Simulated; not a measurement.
# S4Al2Cu2, r2SCAN +U: a self-consistent calculation at fixed positions

Program: an electronic-structure code (development build), plane waves with its own PAW datasets. The cell matches entry 1542201 of the Crystallography Open Database, at 1.012 times its volume per atom.

## Input

Lengths are in Å, energies in eV and positions fractional. Keys for the starting density, mixing and convergence are left out.

```yaml
crystal:
  lattice:
    - [-2.66701876, 2.66701876, 5.23161436]
    - [2.66701876, -2.66701876, 5.23161436]
    - [2.66701876, 2.66701876, -5.23161436]
  atoms:
    - { symbol: S, position: [0.375, 0.395, 0.52] }
    - { symbol: S, position: [0.605, 0.125, 0.98] }
    - { symbol: S, position: [0.875, 0.855, 0.48] }
    - { symbol: S, position: [0.145, 0.625, 0.02] }
    - { symbol: Al, position: [0.5, 0.5, 0.0] }
    - { symbol: Al, position: [0.25, 0.75, 0.5] }
    - { symbol: Cu, position: [0.0, 0.0, 0.0] }
    - { symbol: Cu, position: [0.75, 0.25, 0.5] }
kpoints:
  mp_grid: { grid: [4, 4, 5], shift: [0.5, 0.5, 0.0] }
magnetization:
  spin_polarized: true
scf:
  occupations: { method: fermi_dirac }
hamiltonian:
  pseudopotentials: { kind: paw }
  xc: r2scan
  hubbard: { projectors: atomic, sites: [{ species: Cu, l: d, u_eff: 6.47 }] }
basis:
  ecutwfc: 500
```

## Result

- Free energy: -17973.6378 eV per cell, -2246.7047 eV per atom (its zero depends on the PAW datasets)
- Energy extrapolated to zero smearing: -17973.6378 eV per cell
- Valence electrons: 68
- k-points at the start of the run: 26
- Spin: collinear, with every site's spin moment under 0.01 μB

Electrons near each atom are the smooth valence density's integral over a sphere (radii in Å: S 1.32, Al 1.40, Cu 1.40). The spheres may overlap, only waves up to 11 Å⁻¹ are summed, and the values aren't ionic charges.

| Atom | Electrons |
|---|---|
| S 1 | 5.58 |
| S 2 | 5.58 |
| S 3 | 5.58 |
| S 4 | 5.58 |
| Al 5 | 2.61 |
| Al 6 | 2.61 |
| Cu 7 | 18.67 |
| Cu 8 | 18.67 |

Long-wave Fourier components of the smooth valence density, as its integral over the cell times exp(-iG·r), in electrons:

| h k l | d, Å | Re | Im |
|---|---|---|---|
| 0 1 0 | 4.752 | 14.7 | -14.7 |
| 0 1 -1 | 4.752 | 14.7 | 14.7 |
| 1 0 0 | 4.752 | 14.7 | 14.7 |
| 1 0 -1 | 4.752 | 14.7 | -14.7 |
| 0 2 -1 | 3.059 | 30.5 | -10.9 |
| 1 1 0 | 3.059 | 30.5 | 10.9 |
| 1 1 -2 | 3.059 | 30.5 | 10.9 |
| 2 0 -1 | 3.059 | 30.5 | -10.9 |
| 1 2 -2 | 2.919 | 14.6 | -14.6 |
| 1 2 -1 | 2.919 | 14.6 | 14.6 |
| 2 1 -2 | 2.919 | 14.6 | 14.6 |
| 2 1 -1 | 2.919 | 14.6 | -14.6 |
| 1 -1 1 | 2.667 | 19.9 | 0.00 |
| 1 -1 -1 | 2.667 | 19.9 | 0.00 |

This state isn't known to be the ground state.
